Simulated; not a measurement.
# CuTiS2, ωPBEh: a self-consistent calculation at fixed positions

Program: an electronic-structure code (development build), plane waves with its own PAW datasets. The cell is a known structure type with other elements put in, at an estimated volume. It was generated, and needn't be a real material.

## Input

Lengths are in Å, energies in eV and positions fractional. Keys for the starting density, mixing and convergence are left out.

```yaml
crystal:
  lattice:
    - [1.77585617, 3.07587092, 0.0]
    - [-1.77585617, 3.07587092, 0.0]
    - [0.0, -2.05057994, 6.3463351]
  atoms:
    - { symbol: Cu, position: [0.1475, 0.1475, 0.4425], spin: 1.0 }
    - { symbol: Ti, position: [0.0, 0.0, 0.0], spin: 1.0 }
    - { symbol: S, position: [0.2661, 0.2661, 0.7983] }
    - { symbol: S, position: [0.7417, 0.7417, 0.2251] }
kpoints:
  mp_grid: { grid: [6, 6, 3], shift: [0, 0, 0] }
magnetization:
  spin_polarized: true
scf:
  occupations: { method: fermi_dirac }
hamiltonian:
  pseudopotentials: { kind: paw }
  xc: wpbeh
basis:
  ecutwfc: 420
```

## Result

- Free energy: -10935.1628 eV per cell, -2733.7907 eV per atom (its zero depends on the PAW datasets)
- Energy extrapolated to zero smearing: -10935.1622 eV per cell
- Valence electrons: 43
- k-points at the start of the run: 34
- Spin: collinear
- Total spin moment of the cell: about 1.0 μB

Electrons near each atom are the smooth valence density's integral over a sphere (radii in Å: Cu 1.40, Ti 1.40, S 1.32). The spheres may overlap, only waves up to 11 Å⁻¹ are summed, and the values aren't ionic charges. The spin moments are the program's own, from other spheres that don't overlap.

| Atom | Electrons | Spin moment, μB |
|---|---|---|
| Cu 1 | 18.52 | 0.01 |
| Ti 2 | 11.00 | 0.75 |
| S 3 | 5.57 | -0.01 |
| S 4 | 5.56 | 0.00 |

Long-wave Fourier components of the smooth valence density, as its integral over the cell times exp(-iG·r), in electrons:

| h k l | d, Å | Re | Im |
|---|---|---|---|
| 0 0 1 | 6.346 | -3.89 | -6.40 |
| 0 0 2 | 3.173 | 13.6 | 10.7 |
| 1 1 -1 | 3.037 | 15.7 | 11.7 |
| 0 1 0 | 3.037 | 15.7 | -11.7 |
| 1 0 0 | 3.037 | 15.7 | -11.7 |
| 0 1 -1 | 2.927 | -1.93 | 13.6 |
| 1 1 0 | 2.927 | -2.03 | -13.6 |
| 1 0 -1 | 2.927 | -1.93 | 13.6 |
| 0 1 1 | 2.583 | -1.43 | 6.89 |
| 1 1 -2 | 2.583 | -1.42 | -6.89 |
| 1 0 1 | 2.583 | -1.43 | 6.89 |
| 0 1 -2 | 2.393 | 3.69 | -13.1 |
| 1 1 1 | 2.393 | 3.53 | 13.1 |
| 1 0 -2 | 2.393 | 3.69 | -13.1 |

This state isn't known to be the ground state. A hybrid can settle in a wrong state on a partly filled d or f shell, so these values are doubtful.
